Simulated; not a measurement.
# Re2Tl4Sc2Se8, a composed functional: a self-consistent calculation at fixed positions

Program: an electronic-structure code (development build), plane waves with its own PAW datasets. The cell is a known structure type with other elements put in, at an estimated volume. It was generated, and needn't be a real material.

## Input

Lengths are in Å, energies in eV and positions fractional. Keys for the starting density, mixing and convergence are left out.

```yaml
crystal:
  lattice:
    - [0.0, 8.18575861, 0.0]
    - [7.70458452, -4.09287931, 0.0]
    - [2.20702405, 0.0, -6.36597358]
  atoms:
    - { symbol: Re, position: [0.62245, 0.0, 0.75] }
    - { symbol: Re, position: [0.37755, 0.0, 0.25] }
    - { symbol: Tl, position: [0.62211, 0.4962, 0.77141] }
    - { symbol: Tl, position: [0.12591, 0.5038, 0.72859] }
    - { symbol: Tl, position: [0.37789, 0.5038, 0.22859] }
    - { symbol: Tl, position: [0.87409, 0.4962, 0.27141] }
    - { symbol: Sc, position: [0.12311, 0.0, 0.75] }
    - { symbol: Sc, position: [0.87689, 0.0, 0.25] }
    - { symbol: Se, position: [0.20173, 0.19744, 0.99644] }
    - { symbol: Se, position: [0.00429, 0.80256, 0.50356] }
    - { symbol: Se, position: [0.79827, 0.80256, 0.00356] }
    - { symbol: Se, position: [0.99571, 0.19744, 0.49644] }
    - { symbol: Se, position: [0.45103, 0.21746, 0.5331] }
    - { symbol: Se, position: [0.23357, 0.78254, 0.9669] }
    - { symbol: Se, position: [0.54897, 0.78254, 0.4669] }
    - { symbol: Se, position: [0.76643, 0.21746, 0.0331] }
kpoints:
  mp_grid: { grid: [3, 3, 3], shift: [0.0, 0.0, 0.0] }
magnetization:
  spin_polarized: false
scf:
  occupations: { method: fermi_dirac }
  lower_state_search: "off"
hamiltonian:
  pseudopotentials: { kind: paw }
  xc: { exchange: rpw86, correlation: pbe }
basis:
  ecutwfc: 420
```

## Result

- Free energy: -116329.1045 eV per cell, -7270.5690 eV per atom (its zero depends on the PAW datasets)
- Energy extrapolated to zero smearing: -116328.9205 eV per cell
- Valence electrons: 232
- k-points at the start of the run: 10
- Spin: not polarised

Electrons near each atom are the smooth valence density's integral over a sphere (radii in Å: Re 1.40, Tl 1.40, Sc 1.40, Se 1.40). The spheres may overlap, only waves up to 11 Å⁻¹ are summed, and the values aren't ionic charges.

| Atom | Electrons |
|---|---|
| Re 1 | 12.97 |
| Re 2 | 12.97 |
| Tl 3 | 11.21 |
| Tl 4 | 11.21 |
| Tl 5 | 11.21 |
| Tl 6 | 11.21 |
| Sc 7 | 9.81 |
| Sc 8 | 9.81 |
| Se 9 | 15.09 |
| Se 10 | 15.09 |
| Se 11 | 15.09 |
| Se 12 | 15.09 |
| Se 13 | 15.00 |
| Se 14 | 15.00 |
| Se 15 | 15.00 |
| Se 16 | 15.00 |

Long-wave Fourier components of the smooth valence density, as its integral over the cell times exp(-iG·r), in electrons:

| h k l | d, Å | Re | Im |
|---|---|---|---|
| 0 1 0 | 7.279 | 31.9 | 0.00 |
| 1 0 0 | 7.135 | 7.72 | 0.00 |
| 1 -1 0 | 7.135 | 7.72 | 0.00 |
| 1 0 1 | 5.181 | 9.22 | 0.00 |
| 1 -1 -1 | 5.181 | -9.22 | 0.00 |
| 1 0 -1 | 4.411 | 1.08 | 0.00 |
| 1 -1 1 | 4.411 | -1.08 | 0.00 |
| 1 1 0 | 4.175 | -1.79 | 0.00 |
| 1 -2 0 | 4.175 | -1.79 | 0.00 |
| 2 -1 0 | 4.093 | -5.83 | 0.00 |
| 1 1 1 | 4.054 | 2.05 | 0.00 |
| 1 -2 -1 | 4.054 | -2.05 | 0.00 |
| 0 2 0 | 3.640 | -16.5 | 0.00 |
| 2 0 0 | 3.568 | 1.70 | 0.00 |

This state isn't known to be the ground state.
